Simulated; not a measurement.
# Ba2HgMn2P2Rb2, a composed functional: a self-consistent calculation at fixed positions

Program: an electronic-structure code (development build), plane waves with its own PAW datasets. The cell is a stack of two films. It was generated, and needn't be a real material.

## Input

Lengths are in Å, energies in eV and positions fractional. Keys for the starting density, mixing and convergence are left out.

```yaml
crystal:
  lattice:
    - [4.156368, -0.00605, 0.000263]
    - [-0.00605, 4.176694, -0.021726]
    - [0.001009, -0.083425, 16.084696]
  atoms:
    - { symbol: Ba, position: [0.422854, 0.427839, 0.364418] }
    - { symbol: Ba, position: [0.317328, 0.433559, 0.115222] }
    - { symbol: Hg, position: [0.697627, 0.870155, 0.215973] }
    - { symbol: Mn, position: [0.911187, 0.027448, 0.918753] }
    - { symbol: Mn, position: [0.489635, 0.489986, 0.921524] }
    - { symbol: P, position: [0.035791, 0.477611, 0.510578] }
    - { symbol: P, position: [0.456896, 0.990581, 0.84402] }
    - { symbol: Rb, position: [0.985851, 0.505268, 0.738621] }
    - { symbol: Rb, position: [0.487655, 0.977437, 0.608142] }
kpoints:
  mp_grid: { grid: [4, 4, 2], shift: [0.5, 0.0, 0.5] }
magnetization:
  spin_polarized: false
scf:
  occupations: { method: gaussian, width: 0.0325 }
  lower_state_search: "off"
hamiltonian:
  pseudopotentials: { kind: paw }
  xc:
    exchange: { pbe: { weight: 1.0, kappa: 1.292, mu: 0.1157 } }
    correlation: pbe
basis:
  ecutwfc: 420
```

## Result

- Free energy: -40942.4561 eV per cell, -4549.1618 eV per atom (its zero depends on the PAW datasets)
- Energy extrapolated to zero smearing: -40942.4519 eV per cell
- Valence electrons: 98
- k-points at the start of the run: 16
- Spin: not polarised

Electrons near each atom are the smooth valence density's integral over a sphere (radii in Å: Ba 1.40, Hg 1.40, Mn 1.40, P 1.39, Rb 1.40). The spheres may overlap, only waves up to 11 Å⁻¹ are summed, and the values aren't ionic charges.

| Atom | Electrons |
|---|---|
| Ba 1 | 7.41 |
| Ba 2 | 7.41 |
| Hg 3 | 18.64 |
| Mn 4 | 14.25 |
| Mn 5 | 14.23 |
| P 6 | 4.21 |
| P 7 | 4.63 |
| Rb 8 | 7.50 |
| Rb 9 | 7.50 |

Long-wave Fourier components of the smooth valence density, as its integral over the cell times exp(-iG·r), in electrons:

| h k l | d, Å | Re | Im |
|---|---|---|---|
| 0 0 1 | 16.084 | 21.4 | -0.02 |
| 0 0 2 | 8.042 | -5.02 | 10.9 |
| 0 0 3 | 5.361 | -9.84 | 31.7 |
| 0 1 0 | 4.176 | 0.29 | 4.56 |
| 1 0 0 | 4.156 | -13.7 | 11.5 |
| 0 1 -1 | 4.053 | -6.11 | 2.96 |
| 0 1 1 | 4.032 | 10.5 | -3.60 |
| 1 0 1 | 4.024 | 4.92 | 15.5 |
| 1 0 -1 | 4.024 | -8.53 | -2.36 |
| 0 0 4 | 4.021 | -8.95 | 27.0 |
| 0 1 -2 | 3.722 | -14.4 | -5.90 |
| 1 0 2 | 3.692 | -0.16 | -10.4 |
| 1 0 -2 | 3.692 | 1.49 | -10.9 |
| 0 1 2 | 3.691 | 0.57 | -17.1 |

This state isn't known to be the ground state.
